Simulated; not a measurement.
# Se5Mo3, r2SCAN: a self-consistent calculation at fixed positions

Program: an electronic-structure code (development build), plane waves with its own PAW datasets. The system is an isolated atom, molecule or cluster in a periodic box.

## Input

Lengths are in Å, energies in eV and positions fractional. Keys for the starting density, mixing and convergence are left out.

```yaml
crystal:
  lattice:
    - [16.099553, 0.0, 0.0]
    - [0.0, 15.536483, 0.0]
    - [0.0, 0.0, 14.558665]
  atoms:
    - { symbol: Se, position: [0.357537541, 0.443479067, 0.412955712] }
    - { symbol: Mo, position: [0.486018787, 0.495821128, 0.503863151], spin: 2 }
    - { symbol: Mo, position: [0.606243254, 0.393502203, 0.564800067], spin: 2 }
    - { symbol: Mo, position: [0.642462459, 0.526015348, 0.458710828], spin: 2 }
    - { symbol: Se, position: [0.526924138, 0.629504649, 0.401622739] }
    - { symbol: Se, position: [0.44631414, 0.370495351, 0.604123706] }
    - { symbol: Se, position: [0.409682942, 0.602047802, 0.604620728] }
    - { symbol: Se, position: [0.572562963, 0.393437233, 0.395379272] }
kpoints:
  mp_grid: { grid: [1, 1, 1], shift: [0.0, 0.0, 0.0] }
magnetization:
  spin_polarized: true
scf:
  occupations: { method: fermi_dirac }
hamiltonian:
  pseudopotentials: { kind: paw }
  xc: r2scan
basis:
  ecutwfc: 500
```

## Result

- Free energy: -42286.0023 eV per cell, -5285.7503 eV per atom (its zero depends on the PAW datasets)
- Energy extrapolated to zero smearing: -42285.9266 eV per cell
- Valence electrons: 122
- k-points at the start of the run: 1
- Spin: collinear
- Total spin moment of the cell: about 0.0 μB

Electrons near each atom are the smooth valence density's integral over a sphere (radii in Å: Se 1.40, Mo 1.40). The spheres may overlap, only waves up to 11 Å⁻¹ are summed, and the values aren't ionic charges. The spin moments are the program's own, from other spheres that don't overlap.

| Atom | Electrons | Spin moment, μB |
|---|---|---|
| Se 1 | 14.72 | -0.61 |
| Mo 2 | 12.61 | 0.14 |
| Mo 3 | 12.51 | 1.27 |
| Mo 4 | 12.53 | 0.04 |
| Se 5 | 14.90 | -0.06 |
| Se 6 | 14.93 | -0.14 |
| Se 7 | 14.78 | -0.44 |
| Se 8 | 15.07 | -0.06 |

Long-wave Fourier components of the smooth valence density, as its integral over the cell times exp(-iG·r), in electrons:

| h k l | d, Å | Re | Im |
|---|---|---|---|
| 1 0 0 | 16.100 | -101 | 1.07 |
| 0 1 0 | 15.537 | -99.0 | -12.3 |
| 0 0 1 | 14.559 | -103 | -5.54 |
| 1 1 0 | 11.180 | 83.4 | 8.21 |
| 1 -1 0 | 11.180 | 78.0 | -9.89 |
| 1 0 1 | 10.798 | 91.5 | 0.64 |
| 1 0 -1 | 10.798 | 77.3 | -5.82 |
| 0 1 1 | 10.623 | 86.7 | 16.3 |
| 0 1 -1 | 10.623 | 81.3 | 4.37 |
| 1 1 1 | 8.867 | -78.9 | -5.20 |
| 1 1 -1 | 8.867 | -61.9 | -5.71 |
| 1 -1 1 | 8.867 | -67.0 | 2.61 |
| 1 -1 -1 | 8.867 | -65.4 | 17.0 |
| 2 0 0 | 8.050 | 51.3 | -1.49 |

This state isn't known to be the ground state.
